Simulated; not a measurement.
# Sr15O16, PBE +U: a self-consistent calculation at fixed positions

Program: an electronic-structure code (development build), plane waves with its own PAW datasets. The cell is a crystal's, with a point defect. It was generated, and needn't be a real material.

## Input

Lengths are in Å, energies in eV and positions fractional. Keys for the starting density, mixing and convergence are left out.

```yaml
crystal:
  lattice:
    - [-5.14523573, 5.14523573, 5.14523573]
    - [5.14523573, -5.14523573, 5.14523573]
    - [5.14523573, 5.14523573, -5.14523573]
  atoms:
    - { symbol: Sr, position: [0.0, 0.25, 0.75] }
    - { symbol: Sr, position: [0.0, 0.5, 0.5] }
    - { symbol: Sr, position: [0.0, 0.75, 0.25] }
    - { symbol: Sr, position: [0.261035006, 0.011035006, 0.75] }
    - { symbol: Sr, position: [0.261035006, 0.25, 0.511035006] }
    - { symbol: Sr, position: [0.261035006, 0.511035006, 0.25] }
    - { symbol: Sr, position: [0.261035006, 0.75, 0.011035006] }
    - { symbol: Sr, position: [0.5, 0.0, 0.5] }
    - { symbol: Sr, position: [0.5, 0.25, 0.25] }
    - { symbol: Sr, position: [0.5, 0.5, 0.0] }
    - { symbol: Sr, position: [0.5, 0.75, 0.75] }
    - { symbol: Sr, position: [0.738964994, 0.988964994, 0.25] }
    - { symbol: Sr, position: [0.738964994, 0.25, 0.988964994] }
    - { symbol: Sr, position: [0.738964994, 0.488964994, 0.75] }
    - { symbol: Sr, position: [0.738964994, 0.75, 0.488964994] }
    - { symbol: O, position: [0.5, 0.5, 0.5] }
    - { symbol: O, position: [0.5, 0.75, 0.25] }
    - { symbol: O, position: [0.5, 0.0, 0.0] }
    - { symbol: O, position: [0.5, 0.25, 0.75] }
    - { symbol: O, position: [0.75, 0.5, 0.25] }
    - { symbol: O, position: [0.75, 0.75, 0.0] }
    - { symbol: O, position: [0.75, 0.0, 0.75] }
    - { symbol: O, position: [0.75, 0.25, 0.5] }
    - { symbol: O, position: [0.0, 0.5, 0.0] }
    - { symbol: O, position: [0.0, 0.75, 0.75] }
    - { symbol: O, position: [0.0, 0.0, 0.5] }
    - { symbol: O, position: [0.0, 0.25, 0.25] }
    - { symbol: O, position: [0.25, 0.5, 0.75] }
    - { symbol: O, position: [0.25, 0.75, 0.5] }
    - { symbol: O, position: [0.25, 0.0, 0.25] }
    - { symbol: O, position: [0.25, 0.25, 0.0] }
kpoints:
  mp_grid: { grid: [3, 3, 3], shift: [0.0, 0.0, 0.0] }
magnetization:
  spin_polarized: true
  initial_magnetization: 2.0
scf:
  occupations: { method: fermi_dirac, width: 0.0381 }
hamiltonian:
  pseudopotentials: { kind: paw }
  xc: pbe
  hubbard:
    projectors: all-electron-ortho-atomic
    sites: [{ species: O, l: p, u_eff: 8.16 }]
basis:
  ecutwfc: 420
```

## Result

- Free energy: -62252.8021 eV per cell, -2008.1549 eV per atom (its zero depends on the PAW datasets)
- Energy extrapolated to zero smearing: -62252.8021 eV per cell
- Valence electrons: 246
- k-points at the start of the run: 14 (the crystal's symmetry wasn't imposed)
- Spin: collinear

Electrons near each atom are the smooth valence density's integral over a sphere (radii in Å: Sr 1.40, O 0.95). The spheres may overlap, only waves up to 11 Å⁻¹ are summed, and the values aren't ionic charges. The spin moments are the program's own, from other spheres that don't overlap.

| Atom | Electrons | Spin moment, μB |
|---|---|---|
| Sr 1 | 8.10 | 0.00 |
| Sr 2 | 8.07 | 0.00 |
| Sr 3 | 8.10 | 0.00 |
| Sr 4 | 8.10 | 0.00 |
| Sr 5 | 8.10 | 0.00 |
| Sr 6 | 8.10 | 0.00 |
| Sr 7 | 8.10 | 0.00 |
| Sr 8 | 8.12 | 0.00 |
| Sr 9 | 8.10 | 0.00 |
| Sr 10 | 8.12 | 0.00 |
| Sr 11 | 8.10 | 0.00 |
| Sr 12 | 8.10 | 0.00 |
| Sr 13 | 8.10 | 0.00 |
| Sr 14 | 8.10 | 0.00 |
| Sr 15 | 8.10 | 0.00 |
| O 16 | 5.74 | 0.00 |
| O 17 | 5.79 | 0.00 |
| O 18 | 5.74 | 0.00 |
| O 19 | 5.79 | 0.00 |
| O 20 | 5.75 | 0.00 |
| O 21 | 5.70 | 0.00 |
| O 22 | 5.70 | 0.00 |
| O 23 | 5.75 | 0.00 |
| O 24 | 5.74 | 0.00 |
| O 25 | 5.45 | -0.90 |
| O 26 | 5.74 | 0.00 |
| O 27 | 5.45 | 0.90 |
| O 28 | 5.75 | 0.00 |
| O 29 | 5.75 | 0.00 |
| O 30 | 5.70 | 0.00 |
| O 31 | 5.70 | 0.00 |

Long-wave Fourier components of the smooth valence density, as its integral over the cell times exp(-iG·r), in electrons:

| h k l | d, Å | Re | Im |
|---|---|---|---|
| 0 0 1 | 7.277 | -8.05 | 0.00 |
| 0 1 0 | 7.277 | -8.05 | 0.00 |
| 0 1 -1 | 7.277 | -13.4 | 0.00 |
| 1 0 0 | 7.277 | -13.4 | 0.00 |
| 1 0 -1 | 7.277 | -8.05 | 0.00 |
| 1 -1 0 | 7.277 | -8.05 | 0.00 |
| 1 1 -1 | 5.145 | -7.75 | 0.00 |
| 1 -1 1 | 5.145 | -7.75 | 0.00 |
| 1 -1 -1 | 5.145 | -6.18 | 0.00 |
| 0 1 1 | 4.201 | -2.26 | 0.00 |
| 0 1 -2 | 4.201 | -6.32 | 0.00 |
| 0 2 -1 | 4.201 | -6.32 | 0.00 |
| 1 0 1 | 4.201 | -6.32 | 0.00 |
| 1 0 -2 | 4.201 | -2.26 | 0.00 |

This state isn't known to be the ground state.
